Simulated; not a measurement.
# O7Re2Bi2, PBE: a self-consistent calculation at fixed positions

Program: an electronic-structure code (development build), plane waves with its own PAW datasets. The cell is a crystal's, with a point defect. It was generated, and needn't be a real material.

## Input

Lengths are in Å, energies in eV and positions fractional. Keys for the starting density, mixing and convergence are left out.

```yaml
crystal:
  lattice:
    - [3.751781, -0.034892, 0.078401]
    - [1.943666, -7.432657, -0.008108]
    - [-0.113016, -0.035109, -5.413474]
  atoms:
    - { symbol: O, position: [0.175856, 0.624721, 0.494939] }
    - { symbol: O, position: [0.820335, 0.36544, 0.01067] }
    - { symbol: O, position: [0.189128, 0.613333, 0.970252] }
    - { symbol: Re, position: [0.042856, 0.843349, 0.746895] }
    - { symbol: Re, position: [0.914769, 0.158484, 0.266821] }
    - { symbol: Bi, position: [0.329528, 0.367469, 0.754231] }
    - { symbol: Bi, position: [0.711277, 0.62302, 0.27092] }
    - { symbol: O, position: [0.584534, 0.820537, 0.751571] }
    - { symbol: O, position: [0.423106, 0.17554, 0.243895] }
    - { symbol: O, position: [0.009293, 0.986206, 0.009894] }
    - { symbol: O, position: [0.988985, 0.001732, 0.493246] }
kpoints:
  mp_grid: { grid: [5, 3, 4], shift: [0.0, 0.5, 0.5] }
magnetization:
  spin_polarized: false
scf:
  occupations: { method: fermi_dirac }
  lower_state_search: "off"
hamiltonian:
  pseudopotentials: { kind: paw }
  xc: pbe
basis:
  ecutwfc: 420
```

## Result

- Free energy: -50495.6049 eV per cell, -4590.5095 eV per atom (its zero depends on the PAW datasets)
- Energy extrapolated to zero smearing: -50495.5539 eV per cell
- Valence electrons: 102
- k-points at the start of the run: 30
- Spin: not polarised

Electrons near each atom are the smooth valence density's integral over a sphere (radii in Å: O 0.95, Re 1.40, Bi 1.40). The spheres may overlap, only waves up to 11 Å⁻¹ are summed, and the values aren't ionic charges.

| Atom | Electrons |
|---|---|
| O 1 | 5.75 |
| O 2 | 5.70 |
| O 3 | 5.71 |
| Re 4 | 15.07 |
| Re 5 | 15.10 |
| Bi 6 | 12.71 |
| Bi 7 | 12.74 |
| O 8 | 5.86 |
| O 9 | 5.84 |
| O 10 | 5.86 |
| O 11 | 6.06 |

Long-wave Fourier components of the smooth valence density, as its integral over the cell times exp(-iG·r), in electrons:

| h k l | d, Å | Re | Im |
|---|---|---|---|
| 0 1 0 | 7.414 | 0.52 | 3.34 |
| 0 0 1 | 5.410 | 2.95 | 0.01 |
| 0 1 1 | 4.398 | -16.6 | -4.65 |
| 0 1 -1 | 4.342 | 9.58 | -3.64 |
| 0 2 0 | 3.707 | -4.57 | -4.27 |
| 1 1 0 | 3.651 | 14.9 | 8.03 |
| 1 0 0 | 3.618 | 18.1 | -0.97 |
| 1 1 -1 | 3.080 | 20.6 | -2.70 |
| 0 2 1 | 3.077 | -36.9 | 5.88 |
| 1 0 -1 | 3.070 | -17.1 | 2.95 |
| 0 2 -1 | 3.039 | 37.2 | 8.41 |
| 1 2 0 | 3.014 | 12.7 | -3.15 |
| 1 1 1 | 2.975 | -17.5 | -3.06 |
| 1 -1 0 | 2.960 | 13.6 | 0.11 |

This state isn't known to be the ground state.
